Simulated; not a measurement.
# Br6S8Sn, PBE: a self-consistent calculation at fixed positions

Program: an electronic-structure code (development build), plane waves with its own PAW datasets. The cell is a known structure type with other elements put in, then strained and with its atoms displaced. It was generated, and needn't be a real material.

## Input

Lengths are in Å, energies in eV and positions fractional. Keys for the starting density, mixing and convergence are left out.

```yaml
crystal:
  lattice:
    - [7.298254, 0.212267, 0.0545]
    - [0.26321, 7.384995, -0.1172]
    - [0.106917, -0.064903, 7.013169]
  atoms:
    - { symbol: Br, position: [0.219585, 0.553345, 0.413259] }
    - { symbol: Br, position: [0.395456, 0.197262, 0.594445] }
    - { symbol: Br, position: [0.564899, 0.419922, 0.204996] }
    - { symbol: Br, position: [0.765807, 0.445442, 0.597994] }
    - { symbol: Br, position: [0.574502, 0.746782, 0.48128] }
    - { symbol: Br, position: [0.417673, 0.588141, 0.776577] }
    - { symbol: S, position: [0.733563, 0.132247, 0.384349] }
    - { symbol: S, position: [0.389432, 0.712746, 0.128068] }
    - { symbol: S, position: [0.111944, 0.401136, 0.765222] }
    - { symbol: S, position: [0.276464, 0.895481, 0.660757] }
    - { symbol: S, position: [0.626914, 0.252792, 0.875357] }
    - { symbol: S, position: [0.844621, 0.645707, 0.27674] }
    - { symbol: Sn, position: [0.005605, 0.976136, 0.037201] }
    - { symbol: S, position: [0.2318, 0.287377, 0.24777] }
    - { symbol: S, position: [0.720449, 0.754944, 0.736146] }
kpoints:
  mp_grid: { grid: [3, 3, 3], shift: [0.0, 0.5, 0.5] }
magnetization:
  spin_polarized: false
scf:
  occupations: { method: fermi_dirac }
  lower_state_search: "off"
hamiltonian:
  pseudopotentials: { kind: paw }
  xc: pbe
basis:
  ecutwfc: 420
```

## Result

- Free energy: -29923.2856 eV per cell, -1994.8857 eV per atom (its zero depends on the PAW datasets)
- Energy extrapolated to zero smearing: -29923.0668 eV per cell
- Valence electrons: 104
- k-points at the start of the run: 14
- Spin: not polarised

Electrons near each atom are the smooth valence density's integral over a sphere (radii in Å: Br 1.40, S 1.32, Sn 1.40). The spheres may overlap, only waves up to 11 Å⁻¹ are summed, and the values aren't ionic charges.

| Atom | Electrons |
|---|---|
| Br 1 | 6.08 |
| Br 2 | 5.96 |
| Br 3 | 5.99 |
| Br 4 | 6.04 |
| Br 5 | 6.36 |
| Br 6 | 6.08 |
| S 7 | 4.95 |
| S 8 | 5.08 |
| S 9 | 4.95 |
| S 10 | 5.07 |
| S 11 | 4.99 |
| S 12 | 5.04 |
| Sn 13 | 11.82 |
| S 14 | 5.12 |
| S 15 | 5.36 |

Long-wave Fourier components of the smooth valence density, as the integral over the cell of the density times exp(-iG·r), in electrons:

| h k l | d, Å | Re | Im |
|---|---|---|---|
| 0 1 0 | 7.373 | -9.54 | 2.71 |
| 1 0 0 | 7.284 | -8.95 | -0.56 |
| 0 0 1 | 7.010 | -6.02 | 1.09 |
| 1 1 0 | 5.359 | 10.9 | -0.32 |
| 0 1 -1 | 5.148 | 10.8 | -0.15 |
| 1 0 1 | 5.113 | 12.3 | -6.68 |
| 1 -1 0 | 5.021 | 12.3 | 0.94 |
| 0 1 1 | 5.015 | 10.0 | -0.05 |
| 1 0 -1 | 4.991 | 10.2 | 2.91 |
| 1 1 -1 | 4.260 | 11.5 | 6.99 |
| 1 1 1 | 4.255 | 22.5 | -1.21 |
| 1 -1 1 | 4.150 | 11.7 | -6.55 |
| 1 -1 -1 | 4.017 | 9.89 | 3.72 |
| 0 2 0 | 3.686 | -0.21 | 0.37 |

This state isn't known to be the ground state.
